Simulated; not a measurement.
# CrF6K2Na, PBE +U: a self-consistent calculation at fixed positions

Program: an electronic-structure code (development build), plane waves with its own PAW datasets. The cell is a slab in vacuum. It was generated, and needn't be a real material.

## Input

Lengths are in Å, energies in eV and positions fractional. Keys for the starting density, mixing and convergence are left out.

```yaml
crystal:
  lattice:
    - [5.901417, 0.0, 0.0]
    - [-3.088424, 9.926414, 0.0]
    - [0.0, 0.0, 12.803827]
  atoms:
    - { symbol: Cr, position: [0.976776, 0.046194, 0.028255], spin: -2.0 }
    - { symbol: F, position: [0.519584, 0.626545, 0.174526] }
    - { symbol: F, position: [0.011995, 0.129028, 0.170351] }
    - { symbol: F, position: [0.120292, 0.927677, 0.065162] }
    - { symbol: F, position: [0.647593, 0.413066, 0.079994] }
    - { symbol: F, position: [0.974638, 0.609004, 0.178633] }
    - { symbol: F, position: [0.679374, 0.93085, 0.069036] }
    - { symbol: K, position: [0.162239, 0.400854, 0.079151] }
    - { symbol: K, position: [0.529334, 0.13236, 0.185461] }
    - { symbol: Na, position: [0.309915, 0.763396, 0.1194] }
kpoints:
  mp_grid: { grid: [3, 2, 1], shift: [0.0, 0.5, 0.0] }
magnetization:
  spin_polarized: true
scf:
  occupations: { method: fermi_dirac, width: 0.0119 }
  lower_state_search: "off"
hamiltonian:
  pseudopotentials: { kind: paw }
  xc: pbe
  hubbard:
    projectors: all-electron-ortho-atomic
    sites: [{ species: Cr, l: d, u_eff: 5.95 }]
basis:
  ecutwfc: 420
```

## Result

- Free energy: -12788.8773 eV per cell, -1278.8877 eV per atom (its zero depends on the PAW datasets)
- Valence electrons: 83
- Spin: collinear
- Total spin moment of the cell: about -3.0 μB

Electrons near each atom are the smooth valence density's integral over a sphere (radii in Å: Cr 1.40, F 0.96, K 1.40, Na 1.40). The spheres may overlap, only waves up to 11 Å⁻¹ are summed, and the values aren't ionic charges. The spin moments are the program's own, from other spheres that don't overlap.

| Atom | Electrons | Spin moment, μB |
|---|---|---|
| Cr 1 | 13.76 | -2.73 |
| F 2 | 6.51 | 0.37 |
| F 3 | 6.68 | -0.01 |
| F 4 | 6.76 | 0.01 |
| F 5 | 6.55 | 0.20 |
| F 6 | 6.49 | 0.41 |
| F 7 | 6.72 | 0.00 |
| K 8 | 7.78 | 0.00 |
| K 9 | 7.77 | 0.00 |
| Na 10 | 8.26 | 0.00 |

Eigenvalues of the Hubbard occupation matrices (spin up; spin down):

- Cr 1 3d: 0.04 0.05 0.05 0.07 0.11; 0.17 0.97 0.98 0.99 0.99

Long-wave Fourier components of the smooth valence density, as its integral over the cell times exp(-iG·r), in electrons:

| h k l | d, Å | Re | Im |
|---|---|---|---|
| 0 0 1 | 12.804 | 58.9 | -48.2 |
| 0 1 0 | 9.926 | 13.0 | 0.83 |
| 0 1 1 | 7.845 | 15.0 | -1.42 |
| 0 1 -1 | 7.845 | 10.8 | 1.77 |
| 0 0 2 | 6.402 | 11.8 | -56.9 |
| 1 -1 0 | 5.678 | 7.01 | 7.47 |
| 1 0 0 | 5.635 | 10.2 | -1.93 |
| 0 1 2 | 5.380 | 16.2 | -5.60 |
| 0 1 -2 | 5.380 | 9.04 | 1.41 |
| 1 -1 1 | 5.190 | 10.9 | 8.93 |
| 1 -1 -1 | 5.190 | 6.53 | 5.50 |
| 1 0 1 | 5.158 | 9.27 | -1.99 |
| 1 0 -1 | 5.158 | 12.7 | -1.35 |
| 0 2 0 | 4.963 | 15.9 | -8.76 |

This state isn't known to be the ground state.
